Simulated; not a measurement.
# P2K4Be, a composed functional: a self-consistent calculation at fixed positions

Program: an electronic-structure code (development build), plane waves with its own PAW datasets. The cell matches entry 8104383 of the Crystallography Open Database, at 0.984 times its volume per atom.

## Input

Lengths are in Å, energies in eV and positions fractional. Keys for the starting density, mixing and convergence are left out.

```yaml
crystal:
  lattice:
    - [5.558464, 0.0, 0.0]
    - [-2.779232, 4.813771, 0.0]
    - [0.0, -3.209177, 8.33305]
  atoms:
    - { symbol: P, position: [0.07885, 0.1577, 0.23655] }
    - { symbol: P, position: [0.92115, 0.8423, 0.76345] }
    - { symbol: K, position: [0.37662, 0.75324, 0.12986] }
    - { symbol: K, position: [0.62338, 0.24676, 0.87014] }
    - { symbol: K, position: [0.20862, 0.41724, 0.62586] }
    - { symbol: K, position: [0.79138, 0.58276, 0.37414] }
    - { symbol: Be, position: [0.0, 0.0, 0.0] }
kpoints:
  mp_grid: { grid: [3, 3, 1], shift: [0, 0, 0] }
magnetization:
  spin_polarized: false
scf:
  occupations: { method: fermi_dirac }
hamiltonian:
  pseudopotentials: { kind: paw }
  xc:
    exchange: pbe
    correlation: pbe
    exx: { coeff: 0.456, omega: 0.289 }
basis:
  ecutwfc: 420
```

## Result

The hybrid ran on the mesh above. Its free energy and density were then corrected to a 4×4×2 mesh, by adding the change that a PBE run showed between the two meshes.

- Free energy: -7766.4895 eV per cell, -1109.4985 eV per atom (its zero depends on the PAW datasets)
- Valence electrons: 48
- k-points at the start of the run: 4
- Spin: not polarised

Electrons near each atom are the smooth valence density's integral over a sphere (radii in Å: P 1.39, K 1.40, Be 1.31). The spheres may overlap, only waves up to 11 Å⁻¹ are summed, and the values aren't ionic charges.

| Atom | Electrons |
|---|---|
| P 1 | 4.50 |
| P 2 | 4.50 |
| K 3 | 7.85 |
| K 4 | 7.85 |
| K 5 | 7.84 |
| K 6 | 7.84 |
| Be 7 | 2.22 |

Long-wave Fourier components of the smooth valence density, as its integral over the cell times exp(-iG·r), in electrons:

| h k l | d, Å | Re | Im |
|---|---|---|---|
| 0 0 1 | 8.333 | 2.21 | 0.00 |
| 1 0 0 | 4.727 | 1.50 | 0.00 |
| 1 -1 0 | 4.727 | 1.50 | 0.00 |
| 0 1 -1 | 4.727 | 1.49 | 0.00 |
| 1 0 -1 | 4.492 | -6.30 | 0.00 |
| 1 -1 1 | 4.492 | -6.30 | 0.00 |
| 0 1 0 | 4.492 | -6.29 | 0.00 |
| 0 0 2 | 4.167 | -6.50 | 0.00 |
| 1 0 1 | 3.814 | -7.40 | 0.00 |
| 1 -1 -1 | 3.814 | -7.40 | 0.00 |
| 0 1 -2 | 3.814 | -7.41 | 0.00 |
| 0 1 1 | 3.468 | 16.3 | 0.00 |
| 1 0 -2 | 3.468 | 16.3 | 0.00 |
| 1 -1 2 | 3.468 | 16.3 | 0.00 |

This state isn't known to be the ground state.
